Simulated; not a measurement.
# Al4O12La4, r2SCAN +U: a self-consistent calculation at fixed positions

Program: an electronic-structure code (development build), plane waves with its own PAW datasets. The cell is a crystal's, with a point defect. It was generated, and needn't be a real material.

## Input

Lengths are in Å, energies in eV and positions fractional. Keys for the starting density, mixing and convergence are left out.

```yaml
crystal:
  lattice:
    - [3.80267446, 3.80267446, 0.0]
    - [-3.80267446, 3.80267446, 0.0]
    - [0.0, 0.0, 7.60534892]
  atoms:
    - { symbol: Al, position: [0.0, 0.0, 0.0] }
    - { symbol: Al, position: [0.0, 0.0, 0.5] }
    - { symbol: Al, position: [0.5, 0.5, 0.016811416] }
    - { symbol: Al, position: [0.5, 0.5, 0.483188584] }
    - { symbol: O, position: [0.25, 0.75, 0.0] }
    - { symbol: O, position: [0.25, 0.75, 0.5] }
    - { symbol: O, position: [0.75, 0.25, 0.0] }
    - { symbol: O, position: [0.75, 0.25, 0.5] }
    - { symbol: O, position: [0.25, 0.25, 0.0] }
    - { symbol: O, position: [0.25, 0.25, 0.5] }
    - { symbol: O, position: [0.75, 0.75, 0.0] }
    - { symbol: O, position: [0.75, 0.75, 0.5] }
    - { symbol: O, position: [0.0, 0.0, 0.25] }
    - { symbol: O, position: [0.0, 0.0, 0.75] }
    - { symbol: O, position: [0.5, 0.5, 0.25] }
    - { symbol: O, position: [0.5, 0.5, 0.75], spin: 1.0 }
    - { symbol: La, position: [0.5, 0.0, 0.25] }
    - { symbol: La, position: [0.5, 0.0, 0.75] }
    - { symbol: La, position: [0.0, 0.5, 0.25] }
    - { symbol: La, position: [0.0, 0.5, 0.75] }
kpoints:
  mp_grid: { grid: [4, 4, 3], shift: [0.5, 0.5, 0.0] }
magnetization:
  spin_polarized: true
scf:
  occupations: { method: fermi_dirac }
hamiltonian:
  pseudopotentials: { kind: paw }
  xc: r2scan
  hubbard:
    projectors: all-electron-ortho-atomic
    sites: [{ species: O, l: p, u_eff: 6.07 }]
basis:
  ecutwfc: 500
total_charge: 1
```

## Result

- Free energy: -34068.0214 eV per cell, -1703.4011 eV per atom (its zero depends on the PAW datasets)
- Energy extrapolated to zero smearing: -34068.0213 eV per cell
- Valence electrons: 127
- k-points at the start of the run: 24 (the crystal's symmetry wasn't imposed)
- Spin: collinear
- Total spin moment of the cell: about 1.0 μB

Electrons near each atom are the smooth valence density's integral over a sphere (radii in Å: Al 1.40, O 0.95, La 1.40). The spheres may overlap, only waves up to 11 Å⁻¹ are summed, and the values aren't ionic charges. The spin moments are the program's own, from other spheres that don't overlap.

| Atom | Electrons | Spin moment, μB |
|---|---|---|
| Al 1 | 3.86 | 0.00 |
| Al 2 | 3.86 | 0.00 |
| Al 3 | 3.98 | 0.00 |
| Al 4 | 3.98 | 0.00 |
| O 5 | 5.91 | 0.00 |
| O 6 | 5.91 | 0.00 |
| O 7 | 5.91 | 0.00 |
| O 8 | 5.91 | 0.00 |
| O 9 | 5.90 | 0.03 |
| O 10 | 5.90 | 0.03 |
| O 11 | 5.90 | 0.03 |
| O 12 | 5.90 | 0.03 |
| O 13 | 5.90 | 0.01 |
| O 14 | 5.91 | 0.00 |
| O 15 | 5.99 | 0.00 |
| O 16 | 5.60 | 0.77 |
| La 17 | 7.99 | 0.00 |
| La 18 | 7.98 | 0.00 |
| La 19 | 7.99 | 0.00 |
| La 20 | 7.98 | 0.00 |

Long-wave Fourier components of the smooth valence density, as its integral over the cell times exp(-iG·r), in electrons:

| h k l | d, Å | Re | Im |
|---|---|---|---|
| 0 0 1 | 7.605 | 0.00 | -0.66 |
| 0 1 0 | 5.378 | 0.29 | 0.00 |
| 1 0 0 | 5.378 | 0.29 | 0.00 |
| 0 1 1 | 4.391 | 0.00 | 0.55 |
| 0 1 -1 | 4.391 | 0.00 | -0.55 |
| 1 0 1 | 4.391 | 0.00 | 0.55 |
| 1 0 -1 | 4.391 | 0.00 | -0.55 |
| 0 0 2 | 3.803 | 2.78 | 0.00 |
| 1 1 0 | 3.803 | 2.32 | 0.00 |
| 1 -1 0 | 3.803 | 2.08 | 0.00 |
| 1 1 1 | 3.401 | 0.00 | -0.34 |
| 1 1 -1 | 3.401 | 0.00 | 0.34 |
| 1 -1 1 | 3.401 | 0.00 | -0.47 |
| 1 -1 -1 | 3.401 | 0.00 | 0.47 |

This state isn't known to be the ground state.
